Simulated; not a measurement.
# Pb2Tl4Zr2Se8, a composed functional: a self-consistent calculation at fixed positions

Program: an electronic-structure code (development build), plane waves with its own PAW datasets. The cell is a crystal's, with a point defect. It was generated, and needn't be a real material.

## Input

Lengths are in Å, energies in eV and positions fractional. Keys for the starting density, mixing and convergence are left out.

```yaml
crystal:
  lattice:
    - [0.195337, 8.383592, -0.076138]
    - [7.674499, -4.008417, 0.055554]
    - [2.219282, 0.112323, -6.21572]
  atoms:
    - { symbol: Pb, position: [0.651601, 0.016354, 0.726196] }
    - { symbol: Pb, position: [0.348621, 0.985999, 0.266343] }
    - { symbol: Tl, position: [0.664164, 0.502095, 0.779185] }
    - { symbol: Tl, position: [0.102063, 0.483647, 0.731508] }
    - { symbol: Tl, position: [0.379679, 0.512558, 0.219363] }
    - { symbol: Tl, position: [0.900863, 0.509978, 0.256344] }
    - { symbol: Zr, position: [0.119375, 0.991221, 0.725585] }
    - { symbol: Se, position: [0.851051, 0.977872, 0.256242] }
    - { symbol: Se, position: [0.187571, 0.212411, 0.007091] }
    - { symbol: Se, position: [0.018738, 0.782585, 0.45816] }
    - { symbol: Se, position: [0.800214, 0.803789, 0.019838] }
    - { symbol: Se, position: [0.977242, 0.198856, 0.4965] }
    - { symbol: Zr, position: [0.456787, 0.252277, 0.530292] }
    - { symbol: Se, position: [0.222836, 0.758258, 0.01968] }
    - { symbol: Se, position: [0.527583, 0.772505, 0.454741] }
    - { symbol: Se, position: [0.761956, 0.203615, 0.034362] }
kpoints:
  mp_grid: { grid: [3, 3, 3], shift: [0.5, 0.0, 0.0] }
magnetization:
  spin_polarized: false
scf:
  occupations: { method: fermi_dirac }
  lower_state_search: "off"
hamiltonian:
  pseudopotentials: { kind: paw }
  xc: { exchange: r2scan, correlation: pbe }
total_charge: -2
basis:
  ecutwfc: 500
```

## Result

- Free energy: -121855.1837 eV per cell, -7615.9490 eV per atom (its zero depends on the PAW datasets)
- Energy extrapolated to zero smearing: -121855.0160 eV per cell
- Valence electrons: 234
- k-points at the start of the run: 14
- Spin: not polarised

Electrons near each atom are the smooth valence density's integral over a sphere (radii in Å: Pb 1.40, Tl 1.40, Zr 1.40, Se 1.40). The spheres may overlap, only waves up to 11 Å⁻¹ are summed, and the values aren't ionic charges.

| Atom | Electrons |
|---|---|
| Pb 1 | 12.06 |
| Pb 2 | 12.12 |
| Tl 3 | 11.29 |
| Tl 4 | 11.29 |
| Tl 5 | 11.30 |
| Tl 6 | 11.37 |
| Zr 7 | 10.09 |
| Se 8 | 15.15 |
| Se 9 | 15.08 |
| Se 10 | 15.29 |
| Se 11 | 15.21 |
| Se 12 | 15.26 |
| Zr 13 | 10.15 |
| Se 14 | 15.18 |
| Se 15 | 15.11 |
| Se 16 | 15.13 |

Long-wave Fourier components of the smooth valence density, as its integral over the cell times exp(-iG·r), in electrons:

| h k l | d, Å | Re | Im |
|---|---|---|---|
| 1 0 0 | 7.392 | 25.1 | 7.27 |
| 0 1 0 | 7.322 | 27.0 | 7.89 |
| 1 -1 0 | 7.154 | 6.27 | 11.5 |
| 0 0 1 | 6.220 | 2.56 | -18.2 |
| 0 1 1 | 5.787 | 11.5 | -11.2 |
| 1 0 1 | 5.263 | 3.48 | -1.75 |
| 1 -1 -1 | 5.078 | -6.82 | 1.21 |
| 1 -1 1 | 4.386 | 4.10 | -3.86 |
| 1 0 -1 | 4.377 | 4.13 | 3.32 |
| 1 1 0 | 4.288 | 7.08 | 4.36 |
| 2 -1 0 | 4.188 | -13.0 | -0.59 |
| 1 1 1 | 4.169 | 6.77 | 2.26 |
| 1 -2 0 | 4.149 | -5.61 | 10.6 |
| 0 1 -1 | 4.112 | -16.0 | 3.53 |

This state isn't known to be the ground state.
